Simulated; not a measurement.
# Y4Re8, a composed functional: a self-consistent calculation at fixed positions

Program: an electronic-structure code (development build), plane waves with its own PAW datasets. The cell is disordered. It was generated, and needn't be a real material.

## Input

Lengths are in Å, energies in eV and positions fractional. Keys for the starting density, mixing and convergence are left out.

```yaml
crystal:
  lattice:
    - [6.00697, 0.169989, 0.323385]
    - [-0.114249, 6.335571, -0.820483]
    - [0.853925, -1.255402, 7.035921]
  atoms:
    - { symbol: "Y", position: [0.466836, 0.485942, 0.145966] }
    - { symbol: "Y", position: [0.050218, 0.46267, 0.814137] }
    - { symbol: "Y", position: [0.226317, 0.767398, 0.5643] }
    - { symbol: "Y", position: [0.944426, 0.494846, 0.259231] }
    - { symbol: Re, position: [0.208307, 0.126368, 0.960716] }
    - { symbol: Re, position: [0.664128, 0.916599, 0.196146] }
    - { symbol: Re, position: [0.677951, 0.419159, 0.602157] }
    - { symbol: Re, position: [0.454311, 0.755137, 0.88915] }
    - { symbol: Re, position: [0.097867, 0.92139, 0.233042] }
    - { symbol: Re, position: [0.775848, 0.116437, 0.920319] }
    - { symbol: Re, position: [0.759415, 0.907737, 0.542433] }
    - { symbol: Re, position: [0.346647, 0.169493, 0.478982] }
kpoints:
  mp_grid: { grid: [3, 3, 3], shift: [0.0, 0.0, 0.5] }
magnetization:
  spin_polarized: false
scf:
  occupations: { method: cold, width: 0.0384 }
  lower_state_search: "off"
hamiltonian:
  pseudopotentials: { kind: paw }
  xc: { exchange: b88, correlation: lyp }
basis:
  ecutwfc: 420
```

## Result

- Free energy: -102577.8413 eV per cell, -8548.1534 eV per atom (its zero depends on the PAW datasets)
- Energy extrapolated to zero smearing: -102577.8413 eV per cell
- Valence electrons: 164
- k-points at the start of the run: 14
- Spin: not polarised

Electrons near each atom are the smooth valence density's integral over a sphere (radii in Å: Y 1.40, Re 1.40). The spheres may overlap, only waves up to 11 Å⁻¹ are summed, and the values aren't ionic charges.

| Atom | Electrons |
|---|---|
| Y 1 | 9.15 |
| Y 2 | 9.10 |
| Y 3 | 9.10 |
| Y 4 | 9.20 |
| Re 5 | 13.67 |
| Re 6 | 13.64 |
| Re 7 | 13.45 |
| Re 8 | 13.65 |
| Re 9 | 13.61 |
| Re 10 | 13.58 |
| Re 11 | 13.49 |
| Re 12 | 13.54 |

Long-wave Fourier components of the smooth valence density, as its integral over the cell times exp(-iG·r), in electrons:

| h k l | d, Å | Re | Im |
|---|---|---|---|
| 0 0 1 | 6.759 | 4.15 | -2.31 |
| 0 1 0 | 6.084 | 21.6 | 2.84 |
| 1 0 0 | 5.925 | -5.69 | 3.70 |
| 0 1 -1 | 5.419 | -2.47 | 7.04 |
| 1 0 1 | 4.901 | -0.01 | -11.3 |
| 1 1 0 | 4.370 | -0.06 | -4.75 |
| 1 -1 1 | 4.191 | -10.4 | 13.4 |
| 1 -1 0 | 4.130 | 2.81 | 3.80 |
| 1 0 -1 | 4.113 | 3.44 | -0.44 |
| 0 1 1 | 3.961 | 11.7 | -12.2 |
| 1 1 -1 | 3.831 | -2.84 | -17.8 |
| 1 1 1 | 3.528 | 13.9 | -6.87 |
| 0 1 -2 | 3.433 | 7.78 | -22.9 |
| 0 0 2 | 3.380 | 10.6 | -2.72 |

This state isn't known to be the ground state.
